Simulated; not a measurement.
# La2Cu2Si2, PBEsol with spin-orbit coupling: a self-consistent calculation at fixed positions

Program: an electronic-structure code (development build), plane waves with its own PAW datasets. The cell is strained, with displaced atoms. It was generated, and needn't be a real material.

## Input

Lengths are in Å, energies in eV and positions fractional. Keys for the starting density, mixing and convergence are left out.

```yaml
crystal:
  lattice:
    - [4.255458, 0.0046, 0.016494]
    - [-2.123745, 3.703363, -0.012605]
    - [0.031534, -0.00962, 8.144881]
  atoms:
    - { symbol: La, position: [0.007387, 0.010725, 0.999847] }
    - { symbol: La, position: [0.972159, 0.959262, 0.49221] }
    - { symbol: Cu, position: [0.381289, 0.65917, 0.242526] }
    - { symbol: Cu, position: [0.717293, 0.370375, 0.743059] }
    - { symbol: Si, position: [0.335289, 0.653192, 0.75829] }
    - { symbol: Si, position: [0.642373, 0.271727, 0.254031] }
kpoints:
  mp_grid: { grid: [5, 5, 3], shift: [0.0, 0.0, 0.5] }
magnetization:
  noncollinear: true
  spin_orbit: true
scf:
  occupations: { method: gaussian, width: 0.0109 }
hamiltonian:
  pseudopotentials: { kind: paw_fr }
  xc: pbesol
basis:
  ecutwfc: 420
```

## Result

- Free energy: -26757.5213 eV per cell, -4459.5869 eV per atom (its zero depends on the PAW datasets)
- Energy extrapolated to zero smearing: -26757.5212 eV per cell
- Valence electrons: 68
- k-points at the start of the run: 38
- Spin: spinor wavefunctions, with every site's spin moment under 0.01 μB

Electrons near each atom are the smooth valence density's integral over a sphere (radii in Å: La 1.40, Cu 1.40, Si 1.40). The spheres may overlap, only waves up to 11 Å⁻¹ are summed, and the values aren't ionic charges.

| Atom | Electrons |
|---|---|
| La 1 | 8.22 |
| La 2 | 8.21 |
| Cu 3 | 18.72 |
| Cu 4 | 18.68 |
| Si 5 | 3.39 |
| Si 6 | 3.42 |

Long-wave Fourier components of the smooth valence density, as the integral over the cell of the density times exp(-iG·r), in electrons:

| h k l | d, Å | Re | Im |
|---|---|---|---|
| 0 0 1 | 8.145 | 0.17 | -0.44 |
| 0 0 2 | 4.072 | -24.5 | -1.99 |
| 0 1 0 | 3.706 | -9.96 | 2.51 |
| 1 0 0 | 3.694 | -6.12 | 5.32 |
| 1 -1 0 | 3.687 | -2.96 | 2.62 |
| 0 1 -1 | 3.376 | -21.1 | 2.83 |
| 1 0 1 | 3.371 | -23.1 | 5.76 |
| 0 1 1 | 3.370 | 21.5 | -3.45 |
| 1 -1 1 | 3.369 | 25.4 | -4.02 |
| 1 0 -1 | 3.357 | 22.5 | -10.4 |
| 1 -1 -1 | 3.349 | -24.8 | 7.74 |
| 0 1 -2 | 2.744 | 24.1 | -2.60 |
| 1 -1 2 | 2.744 | 18.2 | -1.45 |
| 1 0 2 | 2.744 | 20.9 | -2.25 |

This state isn't known to be the ground state.
